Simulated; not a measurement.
# Sm2As2, PBE: a self-consistent calculation at fixed positions

Program: an electronic-structure code (development build), plane waves with its own PAW datasets. The cell is a known structure type with other elements put in, at an estimated volume. It was generated, and needn't be a real material.

## Input

Lengths are in Å, energies in eV and positions fractional. Keys for the starting density, mixing and convergence are left out.

```yaml
crystal:
  lattice:
    - [0.0, 6.061746, 6.061746]
    - [3.030873, 0.0, 3.030873]
    - [3.030873, 3.030873, 0.0]
  atoms:
    - { symbol: Sm, position: [0.25, 0.5, 0.5], spin: 2.91, spin_axis: [0.0, 0.0, 1.0] }
    - { symbol: As, position: [0.0, 0.0, 0.0] }
    - { symbol: Sm, position: [0.75, 0.5, 0.5], spin: 2.91, spin_axis: [0.86603, 0.0, 0.5] }
    - { symbol: As, position: [0.5, 0.0, 0.0] }
kpoints:
  mp_grid: { grid: [3, 5, 5], shift: [0.0, 0.5, 0.5] }
magnetization:
  noncollinear: true
  spin_orbit: false
scf:
  occupations: { method: fermi_dirac }
hamiltonian:
  pseudopotentials: { kind: paw }
  xc: pbe
basis:
  ecutwfc: 420
```

## Result

The moments were held by a constraint that the input above leaves out: spin_locking {"lock_directions": true}.

- Free energy: -26206.4141 eV per cell, -6551.6035 eV per atom (its zero depends on the PAW datasets)
- Energy extrapolated to zero smearing: -26206.1674 eV per cell
- Valence electrons: 62
- k-points at the start of the run: 24
- Spin: spinor wavefunctions
- Total spin moment of the cell: about (4.5, 0.0, 7.9) μB

Electrons near each atom are the smooth valence density's integral over a sphere (radii in Å: Sm 1.40, As 1.40). The spheres may overlap, only waves up to 11 Å⁻¹ are summed, and the values aren't ionic charges. The spin moments are the program's own, under a smooth weight round each atom that overlaps its neighbours', so an atom can show some of a neighbour's spin and they needn't add up to the total.

| Atom | Electrons | Spin moment (x, y, z), μB |
|---|---|---|
| Sm 1 | 13.66 | 0.00, 0.00, 5.11 |
| As 2 | 14.11 | -0.05, 0.00, -0.09 |
| Sm 3 | 13.66 | 4.42, 0.00, 2.55 |
| As 4 | 14.11 | -0.05, 0.00, -0.09 |

Long-wave Fourier components of the smooth valence density, as its integral over the cell times exp(-iG·r), in electrons:

| h k l | d, Å | Re | Im |
|---|---|---|---|
| 0 0 1 | 3.500 | 2.39 | 0.00 |
| 0 1 0 | 3.500 | 2.39 | 0.00 |
| 2 0 0 | 3.500 | 2.39 | 0.00 |
| 2 1 1 | 3.500 | 2.39 | 0.00 |
| 0 1 1 | 3.031 | 37.9 | 0.00 |
| 2 0 1 | 3.031 | 37.9 | 0.00 |
| 2 1 0 | 3.031 | 37.9 | 0.00 |
| 0 1 -1 | 2.143 | 26.8 | 0.00 |
| 2 0 -1 | 2.143 | 26.8 | 0.00 |
| 2 1 2 | 2.143 | 26.8 | 0.00 |
| 2 -1 0 | 2.143 | 26.8 | 0.00 |
| 2 2 1 | 2.143 | 26.8 | 0.00 |
| 4 1 1 | 2.143 | 26.8 | 0.00 |
| 0 1 2 | 1.828 | 4.13 | 0.00 |

An open f shell has many self-consistent states, and a run often ends in a higher one.
